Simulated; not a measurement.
# O6ReYbBa2, r2SCAN: a self-consistent calculation at fixed positions

Program: an electronic-structure code (development build), plane waves with its own PAW datasets. The cell is a known structure type with other elements put in, at an estimated volume. It was generated, and needn't be a real material.

## Input

Lengths are in Å, energies in eV and positions fractional. Keys for the starting density, mixing and convergence are left out.

```yaml
crystal:
  lattice:
    - [0.0, 4.14027911, 4.14027911]
    - [4.14027911, 0.0, 4.14027911]
    - [4.14027911, 4.14027911, 0.0]
  atoms:
    - { symbol: O, position: [0.75, 0.25, 0.25] }
    - { symbol: O, position: [0.25, 0.75, 0.25] }
    - { symbol: O, position: [0.25, 0.75, 0.75] }
    - { symbol: O, position: [0.75, 0.25, 0.75] }
    - { symbol: O, position: [0.25, 0.25, 0.75] }
    - { symbol: O, position: [0.75, 0.75, 0.25] }
    - { symbol: Re, position: [0.0, 0.0, 0.0] }
    - { symbol: Yb, position: [0.5, 0.5, 0.5] }
    - { symbol: Ba, position: [0.25, 0.25, 0.25] }
    - { symbol: Ba, position: [0.75, 0.75, 0.75] }
kpoints:
  mp_grid: { grid: [4, 4, 4], shift: [0.0, 0.0, 0.0] }
magnetization:
  spin_polarized: true
scf:
  occupations: { method: fermi_dirac }
hamiltonian:
  pseudopotentials: { kind: paw }
  xc: r2scan
basis:
  ecutwfc: 500
```

## Result

- Free energy: -40038.5209 eV per cell, -4003.8521 eV per atom (its zero depends on the PAW datasets)
- Energy extrapolated to zero smearing: -40038.4593 eV per cell
- Valence electrons: 95
- k-points at the start of the run: 36 (the crystal's symmetry wasn't imposed)
- Spin: collinear
- Total spin moment of the cell: about -1.0 μB

Electrons near each atom are the smooth valence density's integral over a sphere (radii in Å: O 0.95, Re 1.40, Yb 1.40, Ba 1.40). The spheres may overlap, only waves up to 11 Å⁻¹ are summed, and the values aren't ionic charges. The spin moments are the program's own, from other spheres that don't overlap.

| Atom | Electrons | Spin moment, μB |
|---|---|---|
| O 1 | 5.74 | -0.02 |
| O 2 | 5.74 | -0.02 |
| O 3 | 5.74 | -0.02 |
| O 4 | 5.74 | -0.02 |
| O 5 | 5.74 | -0.02 |
| O 6 | 5.74 | -0.02 |
| Re 7 | 13.67 | -1.06 |
| Yb 8 | 22.79 | 0.93 |
| Ba 9 | 7.37 | 0.00 |
| Ba 10 | 7.37 | 0.00 |

Long-wave Fourier components of the smooth valence density, as its integral over the cell times exp(-iG·r), in electrons:

| h k l | d, Å | Re | Im |
|---|---|---|---|
| 0 0 1 | 4.781 | -8.76 | 0.00 |
| 0 1 0 | 4.781 | -8.76 | 0.00 |
| 1 0 0 | 4.781 | -8.76 | 0.00 |
| 1 1 1 | 4.781 | -8.76 | 0.00 |
| 0 1 1 | 4.140 | 29.2 | 0.00 |
| 1 0 1 | 4.140 | 29.2 | 0.00 |
| 1 1 0 | 4.140 | 29.2 | 0.00 |
| 0 1 -1 | 2.928 | 21.5 | 0.00 |
| 1 0 -1 | 2.928 | 21.5 | 0.00 |
| 1 1 2 | 2.928 | 21.5 | 0.00 |
| 1 2 1 | 2.928 | 21.5 | 0.00 |
| 1 -1 0 | 2.928 | 21.5 | 0.00 |
| 2 1 1 | 2.928 | 21.5 | 0.00 |
| 0 1 2 | 2.497 | -7.93 | 0.00 |

This state isn't known to be the ground state.
